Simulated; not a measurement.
# BrMn3, r2SCAN: a self-consistent calculation at fixed positions

Program: an electronic-structure code (development build), plane waves with its own PAW datasets. The cell is a known structure type with other elements put in, at an estimated volume. It was generated, and needn't be a real material.

## Input

Lengths are in Å, energies in eV and positions fractional. Keys for the starting density, mixing and convergence are left out.

```yaml
crystal:
  lattice:
    - [4.092682, 0.0, 0.0]
    - [0.0, 4.092682, 0.0]
    - [0.0, 0.0, 4.092682]
  atoms:
    - { symbol: Br, position: [0.0, 0.0, 0.0] }
    - { symbol: Mn, position: [0.0, 0.5, 0.5] }
    - { symbol: Mn, position: [0.5, 0.0, 0.5] }
    - { symbol: Mn, position: [0.5, 0.5, 0.0] }
kpoints:
  mp_grid: { grid: [5, 5, 5], shift: [0.5, 0.5, 0.5] }
magnetization:
  spin_polarized: false
scf:
  occupations: { method: cold, width: 0.1058 }
  lower_state_search: "off"
hamiltonian:
  pseudopotentials: { kind: paw }
  xc: r2scan
basis:
  ecutwfc: 500
```

## Result

- Free energy: -14495.7361 eV per cell, -3623.9340 eV per atom (its zero depends on the PAW datasets)
- Energy extrapolated to zero smearing: -14495.7372 eV per cell
- Valence electrons: 52
- k-points at the start of the run: 10
- Spin: not polarised

Electrons near each atom are the smooth valence density's integral over a sphere (radii in Å: Br 1.40, Mn 1.40). The spheres may overlap, only waves up to 11 Å⁻¹ are summed, and the values aren't ionic charges.

| Atom | Electrons |
|---|---|
| Br 1 | 6.08 |
| Mn 2 | 14.11 |
| Mn 3 | 14.11 |
| Mn 4 | 14.11 |

Long-wave Fourier components of the smooth valence density, as its integral over the cell times exp(-iG·r), in electrons:

| h k l | d, Å | Re | Im |
|---|---|---|---|
| 0 0 1 | 4.093 | -8.00 | 0.00 |
| 0 1 0 | 4.093 | -8.00 | 0.00 |
| 1 0 0 | 4.093 | -8.00 | 0.00 |
| 0 1 1 | 2.894 | -7.49 | 0.00 |
| 0 1 -1 | 2.894 | -7.49 | 0.00 |
| 1 0 1 | 2.894 | -7.49 | 0.00 |
| 1 0 -1 | 2.894 | -7.49 | 0.00 |
| 1 1 0 | 2.894 | -7.49 | 0.00 |
| 1 -1 0 | 2.894 | -7.49 | 0.00 |
| 1 1 1 | 2.363 | 27.7 | 0.00 |
| 1 1 -1 | 2.363 | 27.7 | 0.00 |
| 1 -1 1 | 2.363 | 27.7 | 0.00 |
| 1 -1 -1 | 2.363 | 27.7 | 0.00 |
| 0 0 2 | 2.046 | 23.9 | 0.00 |

This state isn't known to be the ground state.
